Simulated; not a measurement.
# O3I2Bi2Ba2, Hartree-Fock: a self-consistent calculation at fixed positions

Program: an electronic-structure code (development build), plane waves with its own PAW datasets. The cell is a crystal's, with a point defect. It was generated, and needn't be a real material.

## Input

Lengths are in Å, energies in eV and positions fractional. Keys for the starting density, mixing and convergence are left out.

```yaml
crystal:
  lattice:
    - [6.317804, 0.035186, 0.148214]
    - [3.11812, -6.936511, -0.011902]
    - [-0.142627, -0.071411, -5.880754]
  atoms:
    - { symbol: O, position: [0.246063, 0.994973, 0.950986] }
    - { symbol: O, position: [0.766171, 0.018572, 0.495859] }
    - { symbol: O, position: [0.717502, 0.991237, 0.994751] }
    - { symbol: I, position: [0.758114, 0.498424, 0.802088] }
    - { symbol: I, position: [0.273118, 0.504515, 0.236795] }
    - { symbol: Bi, position: [0.103652, 0.84166, 0.700442] }
    - { symbol: Bi, position: [0.948245, 0.134338, 0.30023] }
    - { symbol: Ba, position: [0.352686, 0.223045, 0.757229] }
    - { symbol: Ba, position: [0.621999, 0.811431, 0.235868] }
kpoints:
  mp_grid: { grid: [2, 2, 2], shift: [0, 0, 0] }
magnetization:
  spin_polarized: false
scf:
  occupations: { method: gaussian, width: 0.0401 }
hamiltonian:
  pseudopotentials: { kind: paw }
  xc: hf
total_charge: -1
basis:
  ecutwfc: 420
```

## Result

The hybrid ran on the mesh above. Its free energy and density were then corrected to a 3×3×3 mesh, by adding the change that a PBE run showed between the two meshes.

- Free energy: -52857.4816 eV per cell, -5873.0535 eV per atom (its zero depends on the PAW datasets)
- Valence electrons: 103
- k-points at the start of the run: 8
- Spin: not polarised

Electrons near each atom are the smooth valence density's integral over a sphere (radii in Å: O 0.95, I 1.40, Bi 1.40, Ba 1.40). The spheres may overlap, only waves up to 11 Å⁻¹ are summed, and the values aren't ionic charges.

| Atom | Electrons |
|---|---|
| O 1 | 5.73 |
| O 2 | 5.80 |
| O 3 | 5.74 |
| I 4 | 15.22 |
| I 5 | 15.21 |
| Bi 6 | 12.59 |
| Bi 7 | 12.72 |
| Ba 8 | 7.36 |
| Ba 9 | 7.45 |

Long-wave Fourier components of the smooth valence density, as its integral over the cell times exp(-iG·r), in electrons:

| h k l | d, Å | Re | Im |
|---|---|---|---|
| 0 1 0 | 6.952 | 6.97 | 0.85 |
| 0 0 1 | 5.875 | 5.02 | 1.00 |
| 1 0 0 | 5.771 | 10.0 | 1.66 |
| 1 1 0 | 5.725 | 11.3 | 3.56 |
| 0 1 1 | 4.541 | -8.48 | 0.96 |
| 0 1 -1 | 4.435 | 1.05 | 1.16 |
| 1 0 -1 | 4.231 | -1.60 | -2.55 |
| 1 1 -1 | 4.170 | -22.1 | -5.62 |
| 1 1 1 | 4.034 | 4.52 | -9.50 |
| 1 0 1 | 4.011 | -13.4 | 0.52 |
| 1 -1 0 | 3.755 | 7.67 | 5.15 |
| 1 2 0 | 3.717 | 4.20 | 4.38 |
| 0 2 0 | 3.476 | 25.9 | 0.33 |
| 1 -1 -1 | 3.235 | -45.5 | -2.22 |

This state isn't known to be the ground state.
